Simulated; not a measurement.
# ClNa, r2SCAN: a self-consistent calculation at fixed positions

Program: an electronic-structure code (development build), plane waves with its own PAW datasets. The cell is a known structure type with other elements put in, at an estimated volume. It was generated, and needn't be a real material.

## Input

Lengths are in Å, energies in eV and positions fractional. Keys for the starting density, mixing and convergence are left out.

```yaml
crystal:
  lattice:
    - [0.0, 2.859076, 2.859076]
    - [2.859076, 0.0, 2.859076]
    - [2.859076, 2.859076, 0.0]
  atoms:
    - { symbol: Cl, position: [0.0, 0.0, 0.0] }
    - { symbol: Na, position: [0.5, 0.5, 0.5] }
kpoints:
  mp_grid: { grid: [5, 5, 5], shift: [0.0, 0.0, 0.0] }
magnetization:
  spin_polarized: false
scf:
  occupations: { method: fermi_dirac }
  lower_state_search: "off"
hamiltonian:
  pseudopotentials: { kind: paw }
  xc: r2scan
basis:
  ecutwfc: 500
```

## Result

- Free energy: -2576.3152 eV per cell, -1288.1576 eV per atom (its zero depends on the PAW datasets)
- Energy extrapolated to zero smearing: -2576.3152 eV per cell
- Valence electrons: 16
- k-points at the start of the run: 10
- Spin: not polarised

Electrons near each atom are the smooth valence density's integral over a sphere (radii in Å: Cl 1.28, Na 1.40). The spheres may overlap, only waves up to 11 Å⁻¹ are summed, and the values aren't ionic charges.

| Atom | Electrons |
|---|---|
| Cl 1 | 6.25 |
| Na 2 | 8.21 |

Long-wave Fourier components of the smooth valence density, as its integral over the cell times exp(-iG·r), in electrons:

| h k l | d, Å | Re | Im |
|---|---|---|---|
| 0 0 1 | 3.301 | -2.86 | 0.00 |
| 0 1 0 | 3.301 | -2.86 | 0.00 |
| 1 0 0 | 3.301 | -2.86 | 0.00 |
| 1 1 1 | 3.301 | -2.86 | 0.00 |
| 0 1 1 | 2.859 | 9.82 | 0.00 |
| 1 0 1 | 2.859 | 9.82 | 0.00 |
| 1 1 0 | 2.859 | 9.82 | 0.00 |
| 0 1 -1 | 2.022 | 6.79 | 0.00 |
| 1 0 -1 | 2.022 | 6.79 | 0.00 |
| 1 1 2 | 2.022 | 6.79 | 0.00 |
| 1 2 1 | 2.022 | 6.79 | 0.00 |
| 1 -1 0 | 2.022 | 6.79 | 0.00 |
| 2 1 1 | 2.022 | 6.79 | 0.00 |
| 0 1 2 | 1.724 | -4.03 | 0.00 |

This state isn't known to be the ground state.
